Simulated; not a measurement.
# Al2B2O6, PBE: a self-consistent calculation at fixed positions

Program: an electronic-structure code (development build), plane waves with its own PAW datasets. The cell is strained, with displaced atoms. It was generated, and needn't be a real material.

## Input

Lengths are in Å, energies in eV and positions fractional. Keys for the starting density, mixing and convergence are left out.

```yaml
crystal:
  lattice:
    - [4.534593, 0.0306, -0.110382]
    - [-2.240796, 3.930751, 0.151284]
    - [-2.37176, 1.413938, 4.710136]
  atoms:
    - { symbol: Al, position: [0.991504, 0.001591, 0.996015] }
    - { symbol: Al, position: [0.49567, 0.483065, 0.517178] }
    - { symbol: B, position: [0.254374, 0.77129, 0.746239] }
    - { symbol: B, position: [0.757526, 0.26023, 0.245861] }
    - { symbol: O, position: [0.943564, 0.771971, 0.744658] }
    - { symbol: O, position: [0.250419, 0.441217, 0.740467] }
    - { symbol: O, position: [0.565856, 0.075469, 0.753626] }
    - { symbol: O, position: [0.050817, 0.256254, 0.236971] }
    - { symbol: O, position: [0.744114, 0.551214, 0.258087] }
    - { symbol: O, position: [0.466575, 0.9463, 0.269653] }
kpoints:
  mp_grid: { grid: [5, 5, 4], shift: [0.5, 0.5, 0.0] }
magnetization:
  spin_polarized: false
scf:
  occupations: { method: fermi_dirac }
  lower_state_search: "off"
hamiltonian:
  pseudopotentials: { kind: paw }
  xc: pbe
basis:
  ecutwfc: 420
```

## Result

- Free energy: -4802.7356 eV per cell, -480.2736 eV per atom (its zero depends on the PAW datasets)
- Energy extrapolated to zero smearing: -4802.7356 eV per cell
- Valence electrons: 48
- k-points at the start of the run: 51
- Spin: not polarised

Electrons near each atom are the smooth valence density's integral over a sphere (radii in Å: Al 1.40, B 1.15, O 0.95). The spheres may overlap, only waves up to 11 Å⁻¹ are summed, and the values aren't ionic charges.

| Atom | Electrons |
|---|---|
| Al 1 | 3.17 |
| Al 2 | 3.57 |
| B 3 | 4.60 |
| B 4 | 5.34 |
| O 5 | 5.92 |
| O 6 | 5.88 |
| O 7 | 6.01 |
| O 8 | 5.96 |
| O 9 | 5.94 |
| O 10 | 5.95 |

Long-wave Fourier components of the smooth valence density, as its integral over the cell times exp(-iG·r), in electrons:

| h k l | d, Å | Re | Im |
|---|---|---|---|
| 0 0 1 | 4.615 | -0.88 | 0.14 |
| 1 -1 -1 | 3.823 | -0.62 | -0.62 |
| 1 0 0 | 3.784 | -0.22 | 1.19 |
| 0 1 0 | 3.743 | 0.35 | -1.04 |
| 0 1 1 | 3.501 | -3.96 | 0.13 |
| 1 0 -1 | 3.461 | -4.25 | -0.09 |
| 1 -1 0 | 3.306 | -3.96 | 0.52 |
| 1 -1 -2 | 2.680 | 3.26 | 1.12 |
| 1 0 1 | 2.581 | 5.65 | 0.31 |
| 0 1 -1 | 2.539 | 4.03 | -1.41 |
| 0 1 2 | 2.320 | -1.06 | 1.77 |
| 0 0 2 | 2.307 | -23.2 | 0.07 |
| 1 1 0 | 2.288 | -8.40 | 0.83 |
| 1 0 -2 | 2.288 | 0.87 | 0.89 |

This state isn't known to be the ground state.
